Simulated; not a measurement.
# RhSnF3, r2SCAN with spin-orbit coupling: a self-consistent calculation at fixed positions

Program: an electronic-structure code (development build), plane waves with its own PAW datasets. The cell is a known structure type with other elements put in, then strained and with its atoms displaced. It was generated, and needn't be a real material.

## Input

Lengths are in Å, energies in eV and positions fractional. Keys for the starting density, mixing and convergence are left out.

```yaml
crystal:
  lattice:
    - [4.102986, 0.03449, 0.022745]
    - [0.03449, 4.126414, -0.029152]
    - [0.022745, -0.029152, 4.230758]
  atoms:
    - { symbol: Rh, position: [0.016529, 0.031584, 0.996119], spin: 1, spin_axis: [-0.75494, -0.05386, -0.65358] }
    - { symbol: Sn, position: [0.494305, 0.470075, 0.545541] }
    - { symbol: F, position: [0.043934, 0.475166, 0.486583] }
    - { symbol: F, position: [0.538151, 0.945551, 0.533011] }
    - { symbol: F, position: [0.476577, 0.495469, 0.999099] }
kpoints:
  mp_grid: { grid: [5, 4, 4], shift: [0.5, 0.5, 0.0] }
magnetization:
  noncollinear: true
  spin_orbit: true
scf:
  occupations: { method: fermi_dirac }
hamiltonian:
  pseudopotentials: { kind: paw_fr }
  xc: r2scan
basis:
  ecutwfc: 500
```

## Result

- Free energy: -14861.7529 eV per cell, -2972.3506 eV per atom (its zero depends on the PAW datasets)
- Energy extrapolated to zero smearing: -14861.7133 eV per cell
- Valence electrons: 52
- k-points at the start of the run: 80
- Spin: spinor wavefunctions
- Total spin moment of the cell: about (-1.0, -0.1, -0.9) μB

Electrons near each atom are the smooth valence density's integral over a sphere (radii in Å: Rh 1.40, Sn 1.40, F 0.96). The spheres may overlap, only waves up to 11 Å⁻¹ are summed, and the values aren't ionic charges. The spin moments are the program's own, under a smooth weight round each atom that overlaps its neighbours', so an atom can show some of a neighbour's spin and they needn't add up to the total.

| Atom | Electrons | Spin moment (x, y, z), μB |
|---|---|---|
| Rh 1 | 15.77 | -0.84, -0.06, -0.72 |
| Sn 2 | 12.81 | 0.01, 0.00, 0.01 |
| F 3 | 6.82 | 0.00, 0.00, 0.00 |
| F 4 | 6.79 | 0.00, 0.00, 0.00 |
| F 5 | 6.79 | -0.01, 0.00, -0.01 |

Long-wave Fourier components of the smooth valence density, as its integral over the cell times exp(-iG·r), in electrons:

| h k l | d, Å | Re | Im |
|---|---|---|---|
| 0 0 1 | 4.230 | -2.45 | 3.94 |
| 0 1 0 | 4.126 | -3.33 | -3.58 |
| 1 0 0 | 4.102 | -3.02 | -2.78 |
| 0 1 -1 | 2.975 | 12.9 | -1.28 |
| 1 0 1 | 2.962 | 12.6 | -4.97 |
| 1 1 0 | 2.934 | 12.5 | -0.39 |
| 0 1 1 | 2.933 | 12.9 | -2.21 |
| 1 0 -1 | 2.929 | 13.0 | 2.05 |
| 1 -1 0 | 2.885 | 14.1 | 5.56 |
| 1 1 -1 | 2.413 | 16.4 | -4.78 |
| 1 1 1 | 2.409 | 16.0 | -1.82 |
| 1 -1 1 | 2.403 | 15.2 | -0.54 |
| 1 -1 -1 | 2.364 | 15.2 | -3.74 |
| 0 0 2 | 2.115 | 24.6 | -3.65 |

This state isn't known to be the ground state.
